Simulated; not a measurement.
# Ba4Bi4Hg2, r2SCAN with spin-orbit coupling: a self-consistent calculation at fixed positions

Program: an electronic-structure code (development build), plane waves with its own PAW datasets. The cell is a known structure type with other elements put in, then strained and with its atoms displaced. It was generated, and needn't be a real material.

## Input

Lengths are in Å, energies in eV and positions fractional. Keys for the starting density, mixing and convergence are left out.

```yaml
crystal:
  lattice:
    - [-0.009034, -0.143224, 7.187831]
    - [7.153854, -3.728263, 3.65833]
    - [7.189911, 3.781439, -3.676584]
  atoms:
    - { symbol: Ba, position: [0.292004, 0.085656, 0.657133] }
    - { symbol: Ba, position: [0.726331, 0.922489, 0.357453] }
    - { symbol: Ba, position: [0.205424, 0.672143, 0.056162] }
    - { symbol: Ba, position: [0.809758, 0.357169, 0.926635] }
    - { symbol: Bi, position: [0.276937, 0.838995, 0.392352] }
    - { symbol: Bi, position: [0.726511, 0.166459, 0.604537] }
    - { symbol: Bi, position: [0.188782, 0.418563, 0.823805] }
    - { symbol: Bi, position: [0.785883, 0.603046, 0.192492] }
    - { symbol: Hg, position: [0.257901, 0.493961, 0.506825] }
    - { symbol: Hg, position: [0.757196, 0.491089, 0.502555] }
kpoints:
  mp_grid: { grid: [4, 3, 3], shift: [0.0, 0.5, 0.5] }
magnetization:
  noncollinear: true
  spin_orbit: true
scf:
  occupations: { method: fermi_dirac }
hamiltonian:
  pseudopotentials: { kind: paw_fr }
  xc: r2scan
basis:
  ecutwfc: 500
```

## Result

- Free energy: -100928.0162 eV per cell, -10092.8016 eV per atom (its zero depends on the PAW datasets)
- Energy extrapolated to zero smearing: -100927.9824 eV per cell
- Valence electrons: 140
- k-points at the start of the run: 19
- Spin: spinor wavefunctions, with every site's spin moment under 0.01 μB

Electrons near each atom are the smooth valence density's integral over a sphere (radii in Å: Ba 1.40, Bi 1.40, Hg 1.40). The spheres may overlap, only waves up to 11 Å⁻¹ are summed, and the values aren't ionic charges.

| Atom | Electrons |
|---|---|
| Ba 1 | 7.36 |
| Ba 2 | 7.36 |
| Ba 3 | 7.35 |
| Ba 4 | 7.35 |
| Bi 5 | 13.02 |
| Bi 6 | 13.05 |
| Bi 7 | 13.05 |
| Bi 8 | 13.08 |
| Hg 9 | 18.72 |
| Hg 10 | 18.79 |

Long-wave Fourier components of the smooth valence density, as its integral over the cell times exp(-iG·r), in electrons:

| h k l | d, Å | Re | Im |
|---|---|---|---|
| 0 1 1 | 7.172 | 39.7 | 0.27 |
| 0 0 1 | 6.569 | -41.0 | 1.48 |
| 0 1 0 | 6.530 | -39.1 | -0.01 |
| 1 0 -1 | 6.429 | -0.79 | -3.84 |
| 1 1 0 | 6.417 | -0.54 | -1.25 |
| 1 1 -1 | 5.247 | 2.06 | 0.05 |
| 1 0 0 | 5.042 | 4.79 | 0.54 |
| 1 0 -2 | 4.249 | -19.0 | -4.09 |
| 1 2 0 | 4.221 | 20.1 | 1.50 |
| 1 1 1 | 4.131 | -20.8 | -1.04 |
| 1 -1 -1 | 4.118 | 20.7 | 3.95 |
| 0 1 2 | 4.023 | -30.2 | -2.15 |
| 0 2 1 | 3.996 | -28.3 | 0.75 |
| 1 -1 -2 | 3.984 | -2.94 | 3.93 |

This state isn't known to be the ground state.
